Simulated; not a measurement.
# H4Tb2N2, r2SCAN: a self-consistent calculation at fixed positions

Program: an electronic-structure code (development build), plane waves with its own PAW datasets. The cell is a known structure type with other elements put in, at an estimated volume. It was generated, and needn't be a real material.

## Input

Lengths are in Å, energies in eV and positions fractional. Keys for the starting density, mixing and convergence are left out.

```yaml
crystal:
  lattice:
    - [4.28858621, 0.0, 0.0]
    - [0.0, 3.65081572, 0.0]
    - [-0.58808595, 0.0, 5.78962889]
  atoms:
    - { symbol: H, position: [0.29, 0.04, 0.88] }
    - { symbol: H, position: [0.71, 0.54, 0.12] }
    - { symbol: H, position: [0.71, 0.96, 0.12] }
    - { symbol: H, position: [0.29, 0.46, 0.88] }
    - { symbol: Tb, position: [0.228, 0.25, 0.295], spin: 6.0 }
    - { symbol: Tb, position: [0.772, 0.75, 0.705], spin: 6.0 }
    - { symbol: "N", position: [0.289, 0.25, 0.778] }
    - { symbol: "N", position: [0.711, 0.75, 0.222] }
kpoints:
  mp_grid: { grid: [4, 5, 3], shift: [0.0, 0.0, 0.5] }
magnetization:
  spin_polarized: true
scf:
  occupations: { method: fermi_dirac }
hamiltonian:
  pseudopotentials: { kind: paw }
  xc: r2scan
basis:
  ecutwfc: 500
```

## Result

- Free energy: -20748.1550 eV per cell, -2593.5194 eV per atom (its zero depends on the PAW datasets)
- Energy extrapolated to zero smearing: -20748.0652 eV per cell
- Valence electrons: 52
- k-points at the start of the run: 31 (the crystal's symmetry wasn't imposed)
- Spin: collinear
- Total spin moment of the cell: about 12.5 μB

Electrons near each atom are the smooth valence density's integral over a sphere (radii in Å: H 0.66, Tb 1.40, N 1.02). The spheres may overlap, only waves up to 11 Å⁻¹ are summed, and the values aren't ionic charges. The spin moments are the program's own, from other spheres that don't overlap.

| Atom | Electrons | Spin moment, μB |
|---|---|---|
| H 1 | 1.09 | 0.00 |
| H 2 | 1.09 | 0.00 |
| H 3 | 1.09 | 0.00 |
| H 4 | 1.09 | 0.00 |
| Tb 5 | 16.74 | 5.82 |
| Tb 6 | 16.74 | 5.82 |
| N 7 | 5.34 | 0.00 |
| N 8 | 5.34 | 0.00 |

Long-wave Fourier components of the smooth valence density, as its integral over the cell times exp(-iG·r), in electrons:

| h k l | d, Å | Re | Im |
|---|---|---|---|
| 0 0 1 | 5.790 | -5.08 | 0.00 |
| 1 0 0 | 4.267 | 1.23 | 0.00 |
| 1 0 -1 | 3.614 | 14.0 | 0.00 |
| 1 0 1 | 3.280 | -16.4 | 0.00 |
| 0 1 1 | 3.088 | -15.1 | 0.00 |
| 0 1 -1 | 3.088 | 15.1 | 0.00 |
| 0 0 2 | 2.895 | -25.1 | 0.00 |
| 1 1 0 | 2.774 | -28.3 | 0.00 |
| 1 -1 0 | 2.774 | 28.3 | 0.00 |
| 1 1 -1 | 2.568 | 8.41 | -0.01 |
| 1 -1 -1 | 2.568 | -8.41 | -0.01 |
| 1 0 -2 | 2.517 | -15.4 | 0.00 |
| 1 1 1 | 2.440 | -0.07 | 0.00 |
| 1 -1 1 | 2.440 | 0.07 | 0.00 |

This state isn't known to be the ground state. An open f shell has many self-consistent states, and a run often ends in a higher one.
